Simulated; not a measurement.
# AgO2, a composed functional: a self-consistent calculation at fixed positions

Program: an electronic-structure code (development build), plane waves with its own PAW datasets. The cell is a crystal's, with a point defect. It was generated, and needn't be a real material.

## Input

Lengths are in Å, energies in eV and positions fractional. Keys for the starting density, mixing and convergence are left out.

```yaml
crystal:
  lattice:
    - [3.433234, 0.014518, 0.003533]
    - [-1.704044, 2.976228, 0.00451]
    - [-1.706065, 1.000284, 6.179683]
  atoms:
    - { symbol: Ag, position: [0.010612, 0.995475, 0.004148] }
    - { symbol: O, position: [0.116931, 0.885326, 0.339613] }
    - { symbol: O, position: [0.887547, 0.105563, 0.671954] }
kpoints:
  mp_grid: { grid: [6, 6, 3], shift: [0.0, 0.0, 0.5] }
magnetization:
  spin_polarized: false
scf:
  occupations: { method: methfessel_paxton, width: 0.0144 }
  lower_state_search: "off"
hamiltonian:
  pseudopotentials: { kind: paw }
  xc: { exchange: rpbe, correlation: lda }
basis:
  ecutwfc: 420
```

## Result

- Free energy: -8797.4582 eV per cell, -2932.4861 eV per atom (its zero depends on the PAW datasets)
- Energy extrapolated to zero smearing: -8797.4583 eV per cell
- Valence electrons: 31
- k-points at the start of the run: 56
- Spin: not polarised

Electrons near each atom are the smooth valence density's integral over a sphere (radii in Å: Ag 1.40, O 0.95). The spheres may overlap, only waves up to 11 Å⁻¹ are summed, and the values aren't ionic charges.

| Atom | Electrons |
|---|---|
| Ag 1 | 17.94 |
| O 2 | 5.23 |
| O 3 | 5.24 |

Long-wave Fourier components of the smooth valence density, as its integral over the cell times exp(-iG·r), in electrons:

| h k l | d, Å | Re | Im |
|---|---|---|---|
| 0 0 1 | 6.179 | 11.1 | -0.23 |
| 0 0 2 | 3.090 | 8.47 | -0.35 |
| 1 0 0 | 2.950 | 18.8 | -0.91 |
| 0 1 0 | 2.943 | 18.9 | 0.54 |
| 1 -1 -1 | 2.928 | 18.9 | -0.89 |
| 0 1 1 | 2.843 | 13.4 | 0.02 |
| 1 0 -1 | 2.840 | 13.7 | -0.46 |
| 1 -1 0 | 2.824 | 13.3 | -1.19 |
| 1 0 1 | 2.515 | 3.78 | -0.65 |
| 0 1 -1 | 2.504 | 3.87 | 0.14 |
| 1 -1 -2 | 2.498 | 3.89 | -0.67 |
| 0 1 2 | 2.329 | 3.63 | 0.05 |
| 1 0 -2 | 2.321 | 3.55 | -0.53 |
| 1 -1 1 | 2.315 | 3.56 | -0.70 |

This state isn't known to be the ground state.
